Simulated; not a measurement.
# CdNi3N, r2SCAN: a self-consistent calculation at fixed positions

Program: an electronic-structure code (development build), plane waves with its own PAW datasets. The cell is strained, with displaced atoms. It was generated, and needn't be a real material.

## Input

Lengths are in Å, energies in eV and positions fractional. Keys for the starting density, mixing and convergence are left out.

```yaml
crystal:
  lattice:
    - [3.747407, 0.00096, 0.013127]
    - [0.00096, 3.742154, -0.011299]
    - [0.013127, -0.011299, 3.75593]
  atoms:
    - { symbol: Cd, position: [0.969689, 0.002365, 0.003772] }
    - { symbol: Ni, position: [0.99199, 0.488275, 0.492637] }
    - { symbol: Ni, position: [0.489398, 0.996078, 0.512604] }
    - { symbol: Ni, position: [0.501904, 0.464911, 0.997101] }
    - { symbol: "N", position: [0.536682, 0.496515, 0.501027] }
kpoints:
  mp_grid: { grid: [5, 5, 5], shift: [0.0, 0.5, 0.0] }
magnetization:
  spin_polarized: false
scf:
  occupations: { method: fermi_dirac, width: 0.0582 }
  lower_state_search: "off"
hamiltonian:
  pseudopotentials: { kind: paw }
  xc: r2scan
basis:
  ecutwfc: 500
```

## Result

- Free energy: -26188.8721 eV per cell, -5237.7744 eV per atom (its zero depends on the PAW datasets)
- Energy extrapolated to zero smearing: -26188.8575 eV per cell
- Valence electrons: 79
- k-points at the start of the run: 63
- Spin: not polarised

Electrons near each atom are the smooth valence density's integral over a sphere (radii in Å: Cd 1.40, Ni 1.38, N 1.02). The spheres may overlap, only waves up to 11 Å⁻¹ are summed, and the values aren't ionic charges.

| Atom | Electrons |
|---|---|
| Cd 1 | 19.12 |
| Ni 2 | 18.59 |
| Ni 3 | 18.43 |
| Ni 4 | 18.43 |
| N 5 | 5.30 |

Long-wave Fourier components of the smooth valence density, as the integral over the cell of the density times exp(-iG·r), in electrons:

| h k l | d, Å | Re | Im |
|---|---|---|---|
| 0 0 1 | 3.756 | -3.37 | 0.43 |
| 1 0 0 | 3.747 | -3.60 | 3.71 |
| 0 1 0 | 3.742 | -3.02 | -4.32 |
| 1 0 1 | 2.662 | 2.24 | -0.17 |
| 0 1 -1 | 2.659 | 2.75 | -3.39 |
| 1 1 0 | 2.649 | 2.04 | 1.39 |
| 1 -1 0 | 2.647 | 1.72 | -1.46 |
| 1 0 -1 | 2.643 | 1.91 | 4.12 |
| 0 1 1 | 2.643 | 2.68 | -1.24 |
| 1 -1 1 | 2.173 | 41.1 | -0.09 |
| 1 1 1 | 2.165 | 40.8 | 6.61 |
| 1 1 -1 | 2.164 | 40.8 | 7.39 |
| 1 -1 -1 | 2.154 | 40.5 | 0.67 |
| 0 0 2 | 1.878 | 40.0 | -0.71 |

This state isn't known to be the ground state. Spin polarisation was switched off, and a magnetic state may lie much lower.
